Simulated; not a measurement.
# Y2Pt4, a composed functional: a self-consistent calculation at fixed positions

Program: an electronic-structure code (development build), plane waves with its own PAW datasets. The cell is strained, with displaced atoms. It was generated, and needn't be a real material.

## Input

Lengths are in Å, energies in eV and positions fractional. Keys for the starting density, mixing and convergence are left out.

```yaml
crystal:
  lattice:
    - [0.008027, 3.853025, 3.838566]
    - [3.868823, 0.005111, 3.841482]
    - [3.873477, 3.860596, 0.000457]
  atoms:
    - { symbol: "Y", position: [0.998679, 0.999257, 0.003129] }
    - { symbol: "Y", position: [0.243425, 0.260824, 0.241947] }
    - { symbol: Pt, position: [0.633076, 0.624134, 0.611723] }
    - { symbol: Pt, position: [0.117699, 0.629554, 0.629681] }
    - { symbol: Pt, position: [0.625177, 0.633518, 0.12278] }
    - { symbol: Pt, position: [0.622965, 0.117733, 0.628052] }
kpoints:
  mp_grid: { grid: [4, 4, 4], shift: [0.0, 0.0, 0.5] }
magnetization:
  spin_polarized: false
scf:
  occupations: { method: fermi_dirac, width: 0.0343 }
  lower_state_search: "off"
hamiltonian:
  pseudopotentials: { kind: paw }
  xc: { exchange: rpw86, correlation: pbe }
basis:
  ecutwfc: 420
```

## Result

- Free energy: -58185.3300 eV per cell, -9697.5550 eV per atom (its zero depends on the PAW datasets)
- Energy extrapolated to zero smearing: -58185.3226 eV per cell
- Valence electrons: 94
- k-points at the start of the run: 32
- Spin: not polarised

Electrons near each atom are the smooth valence density's integral over a sphere (radii in Å: Y 1.40, Pt 1.40). The spheres may overlap, only waves up to 11 Å⁻¹ are summed, and the values aren't ionic charges.

| Atom | Electrons |
|---|---|
| Y 1 | 8.88 |
| Y 2 | 8.88 |
| Pt 3 | 17.08 |
| Pt 4 | 17.09 |
| Pt 5 | 17.09 |
| Pt 6 | 17.08 |

Long-wave Fourier components of the smooth valence density, as its integral over the cell times exp(-iG·r), in electrons:

| h k l | d, Å | Re | Im |
|---|---|---|---|
| 1 1 1 | 4.455 | -13.3 | -12.1 |
| 0 0 1 | 4.454 | -12.4 | 12.2 |
| 0 1 0 | 4.447 | -11.9 | 13.8 |
| 1 0 0 | 4.443 | -11.4 | 13.5 |
| 0 1 1 | 3.867 | 0.59 | 0.08 |
| 1 0 1 | 3.854 | 0.00 | -0.69 |
| 1 1 0 | 3.840 | -2.30 | 0.27 |
| 1 1 2 | 2.734 | 9.25 | -0.93 |
| 1 2 1 | 2.726 | 9.13 | -2.81 |
| 1 -1 0 | 2.725 | 9.11 | 0.07 |
| 1 0 -1 | 2.724 | 9.09 | -1.51 |
| 0 1 -1 | 2.721 | 9.11 | -1.16 |
| 2 1 1 | 2.719 | 9.09 | 0.22 |
| 1 2 2 | 2.332 | 16.2 | -14.2 |

This state isn't known to be the ground state.
